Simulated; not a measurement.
# Ba4NSb2, PBE: a self-consistent calculation at fixed positions

Program: an electronic-structure code (development build), plane waves with its own PAW datasets. The cell is a known structure type with other elements put in, at an estimated volume. It was generated, and needn't be a real material.

## Input

Lengths are in Å, energies in eV and positions fractional. Keys for the starting density, mixing and convergence are left out.

```yaml
crystal:
  lattice:
    - [0.0, 5.153125, 0.0]
    - [5.153125, 0.0, 0.0]
    - [2.576562, 2.576562, -9.038113]
  atoms:
    - { symbol: Ba, position: [0.32751, 0.32751, 0.34498] }
    - { symbol: Ba, position: [0.67249, 0.67249, 0.65502] }
    - { symbol: "N", position: [0.5, 0.5, 0.0] }
    - { symbol: Sb, position: [0.1368, 0.1368, 0.7264] }
    - { symbol: Sb, position: [0.8632, 0.8632, 0.2736] }
    - { symbol: Ba, position: [0.5, 0.0, 0.0] }
    - { symbol: Ba, position: [0.0, 0.5, 0.0] }
kpoints:
  mp_grid: { grid: [4, 4, 2], shift: [0.0, 0.0, 0.5] }
magnetization:
  spin_polarized: false
scf:
  occupations: { method: gaussian, width: 0.1184 }
  lower_state_search: "off"
hamiltonian:
  pseudopotentials: { kind: paw }
  xc: pbe
basis:
  ecutwfc: 420
```

## Result

- Free energy: -37156.9986 eV per cell, -5308.1427 eV per atom (its zero depends on the PAW datasets)
- Energy extrapolated to zero smearing: -37156.9841 eV per cell
- Valence electrons: 75
- k-points at the start of the run: 10
- Spin: not polarised

Electrons near each atom are the smooth valence density's integral over a sphere (radii in Å: Ba 1.40, N 1.02, Sb 1.40). The spheres may overlap, only waves up to 11 Å⁻¹ are summed, and the values aren't ionic charges.

| Atom | Electrons |
|---|---|
| Ba 1 | 7.35 |
| Ba 2 | 7.35 |
| N 3 | 4.64 |
| Sb 4 | 13.19 |
| Sb 5 | 13.19 |
| Ba 6 | 7.48 |
| Ba 7 | 7.48 |

Long-wave Fourier components of the smooth valence density, as its integral over the cell times exp(-iG·r), in electrons:

| h k l | d, Å | Re | Im |
|---|---|---|---|
| 0 0 1 | 9.038 | 8.40 | 0.00 |
| 0 1 1 | 4.956 | 5.48 | 0.00 |
| 1 0 1 | 4.956 | 5.48 | 0.00 |
| 0 1 0 | 4.956 | 5.48 | 0.00 |
| 1 0 0 | 4.956 | 5.48 | 0.00 |
| 0 0 2 | 4.519 | -10.5 | 0.00 |
| 0 1 2 | 3.916 | -12.6 | 0.00 |
| 1 0 2 | 3.916 | -12.6 | 0.00 |
| 0 1 -1 | 3.916 | -12.6 | 0.00 |
| 1 0 -1 | 3.916 | -12.6 | 0.00 |
| 1 1 1 | 3.644 | 24.7 | 0.00 |
| 1 -1 0 | 3.644 | 24.7 | 0.00 |
| 1 -1 1 | 3.380 | -12.1 | 0.00 |
| 1 -1 -1 | 3.380 | -12.1 | 0.00 |

This state isn't known to be the ground state.
